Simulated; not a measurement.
# CoBe17O18, PBE +U: a self-consistent calculation at fixed positions

Program: an electronic-structure code (development build), plane waves with its own PAW datasets. The cell is a crystal's, with a point defect. It was generated, and needn't be a real material.

## Input

Lengths are in Å, energies in eV and positions fractional. Keys for the starting density, mixing and convergence are left out.

```yaml
crystal:
  lattice:
    - [8.20218635, 0.0, 0.0]
    - [-4.10109318, 7.10330175, 0.0]
    - [0.0, 0.0, 4.41551032]
  atoms:
    - { symbol: Co, position: [0.111111111, 0.888888889, 0.0], spin: 3.0 }
    - { symbol: Be, position: [0.111111111, 0.222222222, 0.0] }
    - { symbol: Be, position: [0.111111111, 0.555555556, 0.0] }
    - { symbol: Be, position: [0.444444444, 0.888888889, 0.0] }
    - { symbol: Be, position: [0.444444444, 0.222222222, 0.0] }
    - { symbol: Be, position: [0.444444444, 0.555555556, 0.0] }
    - { symbol: Be, position: [0.777777778, 0.888888889, 0.0] }
    - { symbol: Be, position: [0.777777778, 0.222222222, 0.0] }
    - { symbol: Be, position: [0.777777778, 0.555555556, 0.0] }
    - { symbol: Be, position: [0.222222222, 0.777777778, 0.5] }
    - { symbol: Be, position: [0.222222222, 0.111111111, 0.5] }
    - { symbol: Be, position: [0.222222222, 0.444444444, 0.5] }
    - { symbol: Be, position: [0.555555556, 0.777777778, 0.5] }
    - { symbol: Be, position: [0.555555556, 0.111111111, 0.5] }
    - { symbol: Be, position: [0.555555556, 0.444444444, 0.5] }
    - { symbol: Be, position: [0.888888889, 0.777777778, 0.5] }
    - { symbol: Be, position: [0.888888889, 0.111111111, 0.5] }
    - { symbol: Be, position: [0.888888889, 0.444444444, 0.5] }
    - { symbol: O, position: [0.111111111, 0.888888889, 0.379] }
    - { symbol: O, position: [0.111111111, 0.222222222, 0.379] }
    - { symbol: O, position: [0.111111111, 0.555555556, 0.379] }
    - { symbol: O, position: [0.444444444, 0.888888889, 0.379] }
    - { symbol: O, position: [0.444444444, 0.222222222, 0.379] }
    - { symbol: O, position: [0.444444444, 0.555555556, 0.379] }
    - { symbol: O, position: [0.777777778, 0.888888889, 0.379] }
    - { symbol: O, position: [0.777777778, 0.222222222, 0.379] }
    - { symbol: O, position: [0.777777778, 0.555555556, 0.379] }
    - { symbol: O, position: [0.222222222, 0.777777778, 0.879] }
    - { symbol: O, position: [0.222222222, 0.111111111, 0.879] }
    - { symbol: O, position: [0.222222222, 0.444444444, 0.879] }
    - { symbol: O, position: [0.555555556, 0.777777778, 0.879] }
    - { symbol: O, position: [0.555555556, 0.111111111, 0.879] }
    - { symbol: O, position: [0.555555556, 0.444444444, 0.879] }
    - { symbol: O, position: [0.888888889, 0.777777778, 0.879] }
    - { symbol: O, position: [0.888888889, 0.111111111, 0.879] }
    - { symbol: O, position: [0.888888889, 0.444444444, 0.879] }
kpoints:
  mp_grid: { grid: [3, 3, 4], shift: [0.0, 0.0, 0.0] }
magnetization:
  spin_polarized: true
scf:
  occupations: { method: fermi_dirac }
hamiltonian:
  pseudopotentials: { kind: paw }
  xc: pbe
  hubbard:
    projectors: all-electron-ortho-atomic
    sites: [{ species: Co, l: d, u_eff: 2.07 }]
basis:
  ecutwfc: 420
```

## Result

- Free energy: -16961.6283 eV per cell, -471.1563 eV per atom (its zero depends on the PAW datasets)
- Energy extrapolated to zero smearing: -16961.6283 eV per cell
- Valence electrons: 159
- k-points at the start of the run: 10
- Spin: collinear
- Total spin moment of the cell: about 3.0 μB

Electrons near each atom are the smooth valence density's integral over a sphere (radii in Å: Co 1.39, Be 1.31, O 0.95). The spheres may overlap, only waves up to 11 Å⁻¹ are summed, and the values aren't ionic charges. The spin moments are the program's own, from other spheres that don't overlap.

| Atom | Electrons | Spin moment, μB |
|---|---|---|
| Co 1 | 19.99 | 2.00 |
| Be 2 | 4.17 | 0.00 |
| Be 3 | 4.17 | 0.00 |
| Be 4 | 4.17 | 0.00 |
| Be 5 | 4.17 | 0.00 |
| Be 6 | 4.16 | 0.00 |
| Be 7 | 4.17 | 0.00 |
| Be 8 | 4.16 | 0.00 |
| Be 9 | 4.17 | 0.00 |
| Be 10 | 4.18 | 0.00 |
| Be 11 | 4.18 | 0.00 |
| Be 12 | 4.16 | 0.00 |
| Be 13 | 4.16 | 0.00 |
| Be 14 | 4.16 | 0.00 |
| Be 15 | 4.16 | 0.00 |
| Be 16 | 4.18 | 0.00 |
| Be 17 | 4.16 | 0.00 |
| Be 18 | 4.16 | 0.00 |
| O 19 | 6.02 | 0.07 |
| O 20 | 5.91 | 0.00 |
| O 21 | 5.91 | 0.00 |
| O 22 | 5.91 | 0.00 |
| O 23 | 5.91 | 0.00 |
| O 24 | 5.91 | 0.00 |
| O 25 | 5.91 | 0.00 |
| O 26 | 5.91 | 0.00 |
| O 27 | 5.91 | 0.00 |
| O 28 | 6.03 | 0.08 |
| O 29 | 6.03 | 0.08 |
| O 30 | 5.91 | 0.01 |
| O 31 | 5.91 | 0.01 |
| O 32 | 5.91 | 0.00 |
| O 33 | 5.91 | 0.01 |
| O 34 | 6.03 | 0.08 |
| O 35 | 5.91 | 0.00 |
| O 36 | 5.91 | 0.00 |

Eigenvalues of the Hubbard occupation matrices (spin up; spin down):

- Co 1 3d: 0.97 0.97 0.97 0.99 0.99; 0.20 0.20 0.20 0.98 0.98

Long-wave Fourier components of the smooth valence density, as its integral over the cell times exp(-iG·r), in electrons:

| h k l | d, Å | Re | Im |
|---|---|---|---|
| 0 1 0 | 7.103 | 11.0 | 9.23 |
| 1 0 0 | 7.103 | 11.0 | -9.23 |
| 1 -1 0 | 7.103 | 2.50 | -14.1 |
| 0 0 1 | 4.415 | 13.4 | 0.03 |
| 1 1 0 | 4.101 | 13.2 | 0.00 |
| 1 -2 0 | 4.101 | -6.61 | -11.4 |
| 2 -1 0 | 4.101 | -6.61 | -11.4 |
| 0 1 1 | 3.750 | 9.88 | 8.31 |
| 0 1 -1 | 3.750 | 9.90 | 8.31 |
| 1 0 1 | 3.750 | 9.90 | -8.31 |
| 1 0 -1 | 3.750 | 9.88 | -8.31 |
| 1 -1 1 | 3.750 | 2.26 | -12.7 |
| 1 -1 -1 | 3.750 | 2.24 | -12.7 |
| 0 2 0 | 3.552 | 2.18 | 12.5 |

This state isn't known to be the ground state.
